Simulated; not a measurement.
# Te4Pr2Se2, PBE: a self-consistent calculation at fixed positions

Program: an electronic-structure code (development build), plane waves with its own PAW datasets. The cell is disordered. It was generated, and needn't be a real material.

## Input

Lengths are in Å, energies in eV and positions fractional. Keys for the starting density, mixing and convergence are left out.

```yaml
crystal:
  lattice:
    - [5.089067, 1.567621, -1.205276]
    - [0.287858, 6.612459, -0.445038]
    - [0.427516, -0.520453, 7.315394]
  atoms:
    - { symbol: Te, position: [0.843424, 0.796605, 0.945456] }
    - { symbol: Te, position: [0.579386, 0.248934, 0.845335] }
    - { symbol: Te, position: [0.182979, 0.396632, 0.105821] }
    - { symbol: Te, position: [0.29672, 0.938716, 0.998269] }
    - { symbol: Pr, position: [0.418572, 0.775039, 0.55581] }
    - { symbol: Pr, position: [0.724053, 0.144288, 0.403179] }
    - { symbol: Se, position: [0.008307, 0.509349, 0.457587] }
    - { symbol: Se, position: [0.619763, 0.549396, 0.157604] }
kpoints:
  mp_grid: { grid: [4, 3, 3], shift: [0.5, 0.5, 0.0] }
magnetization:
  spin_polarized: false
scf:
  occupations: { method: gaussian, width: 0.0231 }
  lower_state_search: "off"
hamiltonian:
  pseudopotentials: { kind: paw }
  xc: pbe
basis:
  ecutwfc: 420
```

## Result

- Free energy: -52725.5173 eV per cell, -6590.6897 eV per atom (its zero depends on the PAW datasets)
- Energy extrapolated to zero smearing: -52725.5086 eV per cell
- Valence electrons: 122
- k-points at the start of the run: 18
- Spin: not polarised

Electrons near each atom are the smooth valence density's integral over a sphere (radii in Å: Te 1.40, Pr 1.40, Se 1.40). The spheres may overlap, only waves up to 11 Å⁻¹ are summed, and the values aren't ionic charges.

| Atom | Electrons |
|---|---|
| Te 1 | 14.13 |
| Te 2 | 14.07 |
| Te 3 | 14.09 |
| Te 4 | 14.13 |
| Pr 5 | 10.36 |
| Pr 6 | 10.36 |
| Se 7 | 14.92 |
| Se 8 | 15.05 |

Long-wave Fourier components of the smooth valence density, as its integral over the cell times exp(-iG·r), in electrons:

| h k l | d, Å | Re | Im |
|---|---|---|---|
| 0 0 1 | 7.197 | 21.9 | -10.7 |
| 0 1 0 | 6.216 | -14.4 | 3.49 |
| 1 0 0 | 5.073 | -8.56 | 6.05 |
| 0 1 -1 | 4.895 | 9.30 | -17.5 |
| 1 1 0 | 4.761 | -9.83 | 2.20 |
| 0 1 1 | 4.534 | 5.93 | 21.0 |
| 1 0 -1 | 4.475 | -7.82 | 1.93 |
| 1 1 -1 | 4.396 | 8.84 | -2.62 |
| 1 0 1 | 3.881 | -10.7 | -10.5 |
| 1 1 1 | 3.649 | -12.1 | 5.44 |
| 0 0 2 | 3.598 | 31.0 | 3.70 |
| 1 -1 0 | 3.423 | -10.3 | -6.95 |
| 0 1 -2 | 3.224 | -2.55 | -1.31 |
| 1 1 -2 | 3.195 | 9.04 | -4.39 |

This state isn't known to be the ground state.
